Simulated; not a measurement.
# BrMgCu, PBE with spin-orbit coupling: a self-consistent calculation at fixed positions

Program: an electronic-structure code (development build), plane waves with its own PAW datasets. The cell is a known structure type with other elements put in, then strained and with its atoms displaced. It was generated, and needn't be a real material.

## Input

Lengths are in Å, energies in eV and positions fractional. Keys for the starting density, mixing and convergence are left out.

```yaml
crystal:
  lattice:
    - [0.020521, 3.023366, 3.040142]
    - [3.032458, 0.010642, 3.050022]
    - [3.026958, 3.027747, 0.016141]
  atoms:
    - { symbol: Br, position: [0.988155, 0.999057, 0.998865] }
    - { symbol: Mg, position: [0.512285, 0.494834, 0.502493] }
    - { symbol: Cu, position: [0.253909, 0.254759, 0.24687] }
kpoints:
  mp_grid: { grid: [5, 5, 5], shift: [0.5, 0.5, 0.0] }
magnetization:
  noncollinear: true
  spin_orbit: true
scf:
  occupations: { method: fermi_dirac, width: 0.0113 }
hamiltonian:
  pseudopotentials: { kind: paw_fr }
  xc: pbe
basis:
  ecutwfc: 420
```

## Result

- Free energy: -11331.9492 eV per cell, -3777.3164 eV per atom (its zero depends on the PAW datasets)
- Energy extrapolated to zero smearing: -11331.9492 eV per cell
- Valence electrons: 36
- k-points at the start of the run: 63
- Spin: spinor wavefunctions, with every site's spin moment under 0.01 μB

Electrons near each atom are the smooth valence density's integral over a sphere (radii in Å: Br 1.40, Mg 1.40, Cu 1.40). The spheres may overlap, only waves up to 11 Å⁻¹ are summed, and the values aren't ionic charges.

| Atom | Electrons |
|---|---|
| Br 1 | 6.17 |
| Mg 2 | 9.08 |
| Cu 3 | 18.63 |

Long-wave Fourier components of the smooth valence density, as its integral over the cell times exp(-iG·r), in electrons:

| h k l | d, Å | Re | Im |
|---|---|---|---|
| 1 1 1 | 3.512 | -3.47 | 16.3 |
| 0 1 0 | 3.495 | -4.47 | -15.7 |
| 0 0 1 | 3.487 | -3.70 | -15.4 |
| 1 0 0 | 3.480 | -4.37 | -14.6 |
| 1 1 0 | 3.037 | -4.68 | 0.71 |
| 1 0 1 | 3.020 | -4.72 | -0.36 |
| 0 1 1 | 3.019 | -4.68 | 0.31 |
| 1 2 1 | 2.150 | 19.1 | -0.84 |
| 2 1 1 | 2.144 | 19.0 | -1.36 |
| 1 1 2 | 2.141 | 19.0 | -0.53 |
| 0 1 -1 | 2.139 | 19.0 | -0.31 |
| 1 0 -1 | 2.132 | 18.9 | -0.82 |
| 1 -1 0 | 2.130 | 18.9 | -0.52 |
| 2 2 1 | 1.836 | -5.91 | -9.88 |

This state isn't known to be the ground state.
